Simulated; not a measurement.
# K3Ag3As2, a composed functional: a self-consistent calculation at fixed positions

Program: an electronic-structure code (development build), plane waves with its own PAW datasets. The cell is strained, with displaced atoms. It was generated, and needn't be a real material.

## Input

Lengths are in Å, energies in eV and positions fractional. Keys for the starting density, mixing and convergence are left out.

```yaml
crystal:
  lattice:
    - [3.117701, 5.369029, 0.050079]
    - [-3.087452, 5.351565, 0.012411]
    - [-3.052782, 1.820895, 7.324144]
  atoms:
    - { symbol: K, position: [0.499107, 0.99968, 0.494297] }
    - { symbol: Ag, position: [0.50134, 0.499109, 0.996211] }
    - { symbol: Ag, position: [0.994189, 0.502204, 0.002025] }
    - { symbol: Ag, position: [0.514018, 0.98581, 0.004111] }
    - { symbol: K, position: [0.091874, 0.812376, 0.277647] }
    - { symbol: K, position: [0.895748, 0.188091, 0.718418] }
    - { symbol: As, position: [0.758929, 0.492153, 0.259906] }
    - { symbol: As, position: [0.244811, 0.502678, 0.737213] }
kpoints:
  mp_grid: { grid: [4, 4, 3], shift: [0.5, 0.0, 0.0] }
magnetization:
  spin_polarized: false
scf:
  occupations: { method: fermi_dirac }
  lower_state_search: "off"
hamiltonian:
  pseudopotentials: { kind: paw }
  xc: { exchange: { b88: 0.85, rpw86: 0.15 }, correlation: vwn5 }
basis:
  ecutwfc: 420
```

## Result

- Free energy: -37514.0401 eV per cell, -4689.2550 eV per atom (its zero depends on the PAW datasets)
- Energy extrapolated to zero smearing: -37514.0400 eV per cell
- Valence electrons: 114
- k-points at the start of the run: 24
- Spin: not polarised

Electrons near each atom are the smooth valence density's integral over a sphere (radii in Å: K 1.40, Ag 1.40, As 1.40). The spheres may overlap, only waves up to 11 Å⁻¹ are summed, and the values aren't ionic charges.

| Atom | Electrons |
|---|---|
| K 1 | 7.79 |
| Ag 2 | 18.04 |
| Ag 3 | 18.08 |
| Ag 4 | 18.07 |
| K 5 | 7.84 |
| K 6 | 7.84 |
| As 7 | 14.09 |
| As 8 | 14.03 |

Long-wave Fourier components of the smooth valence density, as its integral over the cell times exp(-iG·r), in electrons:

| h k l | d, Å | Re | Im |
|---|---|---|---|
| 0 0 1 | 7.332 | 40.2 | -0.58 |
| 1 0 0 | 5.248 | -10.7 | 2.57 |
| 0 1 1 | 5.199 | -10.6 | 0.87 |
| 1 1 0 | 5.194 | -11.8 | -0.04 |
| 1 1 1 | 4.840 | -29.8 | 0.79 |
| 0 1 0 | 4.825 | -29.7 | 1.15 |
| 1 0 -1 | 4.804 | -29.1 | 2.79 |
| 1 0 1 | 3.878 | 5.93 | 1.55 |
| 0 1 2 | 3.828 | 6.14 | 1.39 |
| 1 1 -1 | 3.816 | 6.35 | -1.77 |
| 0 0 2 | 3.666 | 15.1 | -0.69 |
| 1 1 2 | 3.420 | -26.8 | 0.31 |
| 0 1 -1 | 3.408 | -28.0 | 2.20 |
| 1 0 -2 | 3.379 | -27.7 | 2.26 |

This state isn't known to be the ground state.
